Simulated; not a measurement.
# EuCl2, PBE +U with spin-orbit coupling: a self-consistent calculation at fixed positions

Program: an electronic-structure code (development build), plane waves with its own PAW datasets. The cell is a known structure type with other elements put in, at an estimated volume. It was generated, and needn't be a real material.

## Input

Lengths are in Å, energies in eV and positions fractional. Keys for the starting density, mixing and convergence are left out.

```yaml
crystal:
  lattice:
    - [0.0, 3.52385804, 3.52385804]
    - [3.52385804, 0.0, 3.52385804]
    - [3.52385804, 3.52385804, 0.0]
  atoms:
    - { symbol: Eu, position: [0.0, 0.0, 0.0] }
    - { symbol: Cl, position: [0.25, 0.25, 0.25] }
    - { symbol: Cl, position: [0.75, 0.75, 0.75] }
kpoints:
  mp_grid: { grid: [5, 5, 5], shift: [0.0, 0.0, 0.0] }
magnetization:
  noncollinear: true
  spin_orbit: true
scf:
  occupations: { method: fermi_dirac, width: 0.0107 }
hamiltonian:
  pseudopotentials: { kind: paw_fr }
  xc: pbe
  hubbard:
    projectors: all-electron-ortho-atomic
    sites: [{ species: Eu, l: f, u_eff: 5.73 }]
basis:
  ecutwfc: 420
```

## Result

- Free energy: -10933.9244 eV per cell, -3644.6415 eV per atom (its zero depends on the PAW datasets)
- Energy extrapolated to zero smearing: -10933.9185 eV per cell
- Valence electrons: 31
- k-points at the start of the run: 63 (the crystal's symmetry wasn't imposed)
- Spin: spinor wavefunctions, with every site's spin moment under 0.01 μB

Electrons near each atom are the smooth valence density's integral over a sphere (radii in Å: Eu 1.40, Cl 1.28). The spheres may overlap, only waves up to 11 Å⁻¹ are summed, and the values aren't ionic charges.

| Atom | Electrons |
|---|---|
| Eu 1 | 14.69 |
| Cl 2 | 6.24 |
| Cl 3 | 6.24 |

Eigenvalues of the Hubbard occupation matrices (spin and orbital together):

- Eu 1 4f: 0.00 0.00 0.00 0.00 0.00 0.00 0.44 0.44 1.00 1.00 1.00 1.00 1.00 1.00

Long-wave Fourier components of the smooth valence density, as the integral over the cell of the density times exp(-iG·r), in electrons:

| h k l | d, Å | Re | Im |
|---|---|---|---|
| 0 0 1 | 4.069 | 12.0 | 0.00 |
| 0 1 0 | 4.069 | 12.0 | 0.00 |
| 1 0 0 | 4.069 | 12.0 | 0.00 |
| 1 1 1 | 4.069 | 12.0 | 0.00 |
| 0 1 1 | 3.524 | 2.37 | 0.00 |
| 1 0 1 | 3.524 | 2.37 | 0.00 |
| 1 1 0 | 3.524 | 2.37 | 0.00 |
| 0 1 -1 | 2.492 | 13.3 | 0.00 |
| 1 0 -1 | 2.492 | 13.3 | 0.00 |
| 1 1 2 | 2.492 | 13.3 | 0.00 |
| 1 2 1 | 2.492 | 13.3 | 0.00 |
| 1 -1 0 | 2.492 | 13.3 | 0.00 |
| 2 1 1 | 2.492 | 13.3 | 0.00 |
| 1 2 2 | 2.125 | 6.64 | 0.00 |

A later search on this cell and these settings reached a state 2626 meV per atom lower, so the state above isn't the ground state.
